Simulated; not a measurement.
# Co3Hf, PBE: a self-consistent calculation at fixed positions

Program: an electronic-structure code (development build), plane waves with its own PAW datasets. The cell is a known structure type with other elements put in, then strained and with its atoms displaced. It was generated, and needn't be a real material.

## Input

Lengths are in Å, energies in eV and positions fractional. Keys for the starting density, mixing and convergence are left out.

```yaml
crystal:
  lattice:
    - [3.729464, -0.039904, 0.006956]
    - [-0.039904, 3.818621, -0.001158]
    - [0.006956, -0.001158, 3.698448]
  atoms:
    - { symbol: Co, position: [0.00314, 0.547369, 0.510656] }
    - { symbol: Co, position: [0.521874, 0.972466, 0.544374] }
    - { symbol: Co, position: [0.440226, 0.484656, 0.959462] }
    - { symbol: Hf, position: [0.008778, 0.951231, 0.003577] }
kpoints:
  mp_grid: { grid: [5, 5, 5], shift: [0.0, 0.5, 0.0] }
magnetization:
  spin_polarized: false
scf:
  occupations: { method: fermi_dirac }
  lower_state_search: "off"
hamiltonian:
  pseudopotentials: { kind: paw }
  xc: pbe
basis:
  ecutwfc: 420
```

## Result

- Free energy: -31099.5871 eV per cell, -7774.8968 eV per atom (its zero depends on the PAW datasets)
- Energy extrapolated to zero smearing: -31099.4747 eV per cell
- Valence electrons: 77
- k-points at the start of the run: 63
- Spin: not polarised

Electrons near each atom are the smooth valence density's integral over a sphere (radii in Å: Co 1.39, Hf 1.40). The spheres may overlap, only waves up to 11 Å⁻¹ are summed, and the values aren't ionic charges.

| Atom | Electrons |
|---|---|
| Co 1 | 17.08 |
| Co 2 | 16.98 |
| Co 3 | 17.01 |
| Hf 4 | 24.44 |

Long-wave Fourier components of the smooth valence density, as its integral over the cell times exp(-iG·r), in electrons:

| h k l | d, Å | Re | Im |
|---|---|---|---|
| 0 1 0 | 3.818 | 5.48 | 11.2 |
| 1 0 0 | 3.729 | 6.91 | -4.58 |
| 0 0 1 | 3.698 | 5.92 | 7.82 |
| 1 -1 0 | 2.696 | 3.77 | -2.08 |
| 0 1 -1 | 2.657 | 4.35 | -0.86 |
| 0 1 1 | 2.656 | 3.54 | -2.53 |
| 1 1 0 | 2.640 | 2.95 | 12.6 |
| 1 0 1 | 2.631 | 5.38 | -11.9 |
| 1 0 -1 | 2.621 | 4.08 | -0.85 |
| 1 -1 1 | 2.182 | 39.7 | -3.31 |
| 1 -1 -1 | 2.176 | 42.6 | -0.99 |
| 1 1 1 | 2.151 | 39.6 | 3.44 |
| 1 1 -1 | 2.146 | 41.9 | 6.35 |
| 0 2 0 | 1.909 | 34.5 | 6.32 |

This state isn't known to be the ground state.
